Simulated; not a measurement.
# Ge2La2S2, PBE: a self-consistent calculation at fixed positions

Program: an electronic-structure code (development build), plane waves with its own PAW datasets. The cell is a known structure type with other elements put in, at an estimated volume. It was generated, and needn't be a real material.

## Input

Lengths are in Å, energies in eV and positions fractional. Keys for the starting density, mixing and convergence are left out.

```yaml
crystal:
  lattice:
    - [0.0, 3.968895, 0.0]
    - [3.968895, 0.0, 0.0]
    - [1.984447, 1.984447, -8.630189]
  atoms:
    - { symbol: Ge, position: [0.5, 0.0, 0.0] }
    - { symbol: Ge, position: [0.0, 0.5, 0.0] }
    - { symbol: La, position: [0.1394, 0.1394, 0.7212] }
    - { symbol: La, position: [0.8606, 0.8606, 0.2788] }
    - { symbol: S, position: [0.3113, 0.3113, 0.3774] }
    - { symbol: S, position: [0.6887, 0.6887, 0.6226] }
kpoints:
  mp_grid: { grid: [5, 5, 2], shift: [0.5, 0.5, 0.0] }
magnetization:
  spin_polarized: false
scf:
  occupations: { method: fermi_dirac, width: 0.0652 }
  lower_state_search: "off"
hamiltonian:
  pseudopotentials: { kind: paw }
  xc: pbe
basis:
  ecutwfc: 420
```

## Result

- Free energy: -22902.0167 eV per cell, -3817.0028 eV per atom (its zero depends on the PAW datasets)
- Energy extrapolated to zero smearing: -22901.9843 eV per cell
- Valence electrons: 62
- k-points at the start of the run: 18
- Spin: not polarised

Electrons near each atom are the smooth valence density's integral over a sphere (radii in Å: Ge 1.40, La 1.40, S 1.32). The spheres may overlap, only waves up to 11 Å⁻¹ are summed, and the values aren't ionic charges.

| Atom | Electrons |
|---|---|
| Ge 1 | 12.84 |
| Ge 2 | 12.84 |
| La 3 | 8.27 |
| La 4 | 8.27 |
| S 5 | 5.36 |
| S 6 | 5.36 |

Long-wave Fourier components of the smooth valence density, as its integral over the cell times exp(-iG·r), in electrons:

| h k l | d, Å | Re | Im |
|---|---|---|---|
| 0 0 1 | 8.630 | 15.2 | 0.00 |
| 0 0 2 | 4.315 | 11.0 | 0.00 |
| 0 1 0 | 3.868 | 4.53 | 0.00 |
| 0 1 1 | 3.868 | 4.54 | 0.00 |
| 1 0 0 | 3.868 | 4.53 | 0.00 |
| 1 0 1 | 3.868 | 4.54 | 0.00 |
| 0 1 2 | 3.267 | -2.32 | 0.00 |
| 0 1 -1 | 3.267 | -2.32 | 0.00 |
| 1 0 2 | 3.267 | -2.32 | 0.00 |
| 1 0 -1 | 3.267 | -2.32 | 0.00 |
| 0 0 3 | 2.877 | 25.8 | 0.00 |
| 1 -1 0 | 2.806 | -6.75 | 0.00 |
| 1 1 1 | 2.806 | -6.76 | 0.00 |
| 1 -1 1 | 2.669 | -22.2 | 0.00 |

This state isn't known to be the ground state.
